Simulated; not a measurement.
# H4K2N2, r2SCAN: a self-consistent calculation at fixed positions

Program: an electronic-structure code (development build), plane waves with its own PAW datasets. The cell is strained, with displaced atoms. It was generated, and needn't be a real material.

## Input

Lengths are in Å, energies in eV and positions fractional. Keys for the starting density, mixing and convergence are left out.

```yaml
crystal:
  lattice:
    - [4.719295, 0.048699, 0.101641]
    - [0.041457, 3.903413, -0.060412]
    - [-0.509932, -0.102482, 6.194833]
  atoms:
    - { symbol: H, position: [0.285835, 0.033424, 0.88636] }
    - { symbol: H, position: [0.682185, 0.510027, 0.118887] }
    - { symbol: H, position: [0.693554, 0.937712, 0.120518] }
    - { symbol: H, position: [0.302009, 0.476776, 0.866946] }
    - { symbol: K, position: [0.212957, 0.25216, 0.291512] }
    - { symbol: K, position: [0.750234, 0.763828, 0.733335] }
    - { symbol: "N", position: [0.284564, 0.254059, 0.773495] }
    - { symbol: "N", position: [0.715824, 0.774597, 0.216153] }
kpoints:
  mp_grid: { grid: [4, 5, 3], shift: [0.0, 0.5, 0.0] }
magnetization:
  spin_polarized: false
scf:
  occupations: { method: fermi_dirac }
  lower_state_search: "off"
hamiltonian:
  pseudopotentials: { kind: paw }
  xc: r2scan
basis:
  ecutwfc: 500
```

## Result

- Free energy: -3920.3482 eV per cell, -490.0435 eV per atom (its zero depends on the PAW datasets)
- Energy extrapolated to zero smearing: -3920.3482 eV per cell
- Valence electrons: 32
- k-points at the start of the run: 31
- Spin: not polarised

Electrons near each atom are the smooth valence density's integral over a sphere (radii in Å: H 0.66, K 1.40, N 1.02). The spheres may overlap, only waves up to 11 Å⁻¹ are summed, and the values aren't ionic charges.

| Atom | Electrons |
|---|---|
| H 1 | 0.81 |
| H 2 | 0.74 |
| H 3 | 1.27 |
| H 4 | 0.95 |
| K 5 | 7.82 |
| K 6 | 7.84 |
| N 7 | 5.07 |
| N 8 | 5.18 |

Long-wave Fourier components of the smooth valence density, as the integral over the cell of the density times exp(-iG·r), in electrons:

| h k l | d, Å | Re | Im |
|---|---|---|---|
| 0 0 1 | 6.202 | 1.38 | 0.28 |
| 1 0 0 | 4.711 | -1.34 | 0.15 |
| 0 1 0 | 3.901 | 0.95 | 0.01 |
| 1 0 -1 | 3.865 | 0.74 | 2.42 |
| 1 0 1 | 3.647 | -3.15 | -0.13 |
| 0 1 -1 | 3.350 | 2.73 | 1.31 |
| 0 1 1 | 3.256 | -2.56 | 0.96 |
| 0 0 2 | 3.101 | -16.4 | 1.05 |
| 1 1 0 | 3.033 | -17.6 | -0.09 |
| 1 -1 0 | 2.978 | 17.3 | 2.25 |
| 1 1 -1 | 2.795 | 2.84 | 0.31 |
| 1 -1 -1 | 2.699 | -2.69 | -0.62 |
| 1 -1 1 | 2.670 | 2.26 | 0.17 |
| 1 0 -2 | 2.665 | -6.78 | -1.13 |

This state isn't known to be the ground state.
